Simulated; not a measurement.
# Sn3La3Ag3, PBE: a self-consistent calculation at fixed positions

Program: an electronic-structure code (development build), plane waves with its own PAW datasets. The cell is a known structure type with other elements put in, then strained and with its atoms displaced. It was generated, and needn't be a real material.

## Input

Lengths are in Å, energies in eV and positions fractional. Keys for the starting density, mixing and convergence are left out.

```yaml
crystal:
  lattice:
    - [7.655447, -0.022102, -0.000447]
    - [-3.846865, 6.768215, -0.04956]
    - [-0.000262, -0.033735, 4.500776]
  atoms:
    - { symbol: Sn, position: [0.006651, 0.011681, 0.977487] }
    - { symbol: La, position: [0.586817, 0.013624, 0.972735] }
    - { symbol: La, position: [0.38421, 0.383152, 0.962234] }
    - { symbol: La, position: [0.01549, 0.579379, 0.007671] }
    - { symbol: Sn, position: [0.328723, 0.6668, 0.530687] }
    - { symbol: Sn, position: [0.666317, 0.321891, 0.527753] }
    - { symbol: Ag, position: [0.234761, 0.992531, 0.510677] }
    - { symbol: Ag, position: [0.777084, 0.752734, 0.510947] }
    - { symbol: Ag, position: [0.99969, 0.253955, 0.501484] }
kpoints:
  mp_grid: { grid: [3, 3, 4], shift: [0.0, 0.5, 0.0] }
magnetization:
  spin_polarized: false
scf:
  occupations: { method: fermi_dirac }
  lower_state_search: "off"
hamiltonian:
  pseudopotentials: { kind: paw }
  xc: pbe
basis:
  ecutwfc: 420
```

## Result

- Free energy: -59598.9948 eV per cell, -6622.1105 eV per atom (its zero depends on the PAW datasets)
- Energy extrapolated to zero smearing: -59598.9613 eV per cell
- Valence electrons: 132
- k-points at the start of the run: 19
- Spin: not polarised

Electrons near each atom are the smooth valence density's integral over a sphere (radii in Å: Sn 1.40, La 1.40, Ag 1.40). The spheres may overlap, only waves up to 11 Å⁻¹ are summed, and the values aren't ionic charges.

| Atom | Electrons |
|---|---|
| Sn 1 | 12.41 |
| La 2 | 8.24 |
| La 3 | 8.26 |
| La 4 | 8.23 |
| Sn 5 | 12.44 |
| Sn 6 | 12.45 |
| Ag 7 | 18.07 |
| Ag 8 | 17.99 |
| Ag 9 | 18.09 |

Long-wave Fourier components of the smooth valence density, as the integral over the cell of the density times exp(-iG·r), in electrons:

| h k l | d, Å | Re | Im |
|---|---|---|---|
| 0 1 0 | 6.756 | 12.5 | -2.91 |
| 1 -1 0 | 6.677 | 9.37 | -1.57 |
| 1 0 0 | 6.644 | 16.9 | -2.94 |
| 0 0 1 | 4.500 | -37.7 | 10.2 |
| 1 -2 0 | 3.892 | 7.05 | -19.7 |
| 1 1 0 | 3.873 | 8.21 | -14.4 |
| 2 -1 0 | 3.828 | 12.7 | 16.0 |
| 0 1 -1 | 3.772 | 0.60 | -3.36 |
| 1 -1 1 | 3.744 | 1.08 | 3.68 |
| 1 0 -1 | 3.739 | -3.15 | 0.57 |
| 0 1 1 | 3.720 | 0.97 | -1.56 |
| 1 -1 -1 | 3.720 | 0.57 | 1.37 |
| 1 0 1 | 3.713 | -1.98 | -3.45 |
| 0 2 0 | 3.378 | -7.25 | 0.23 |

This state isn't known to be the ground state.
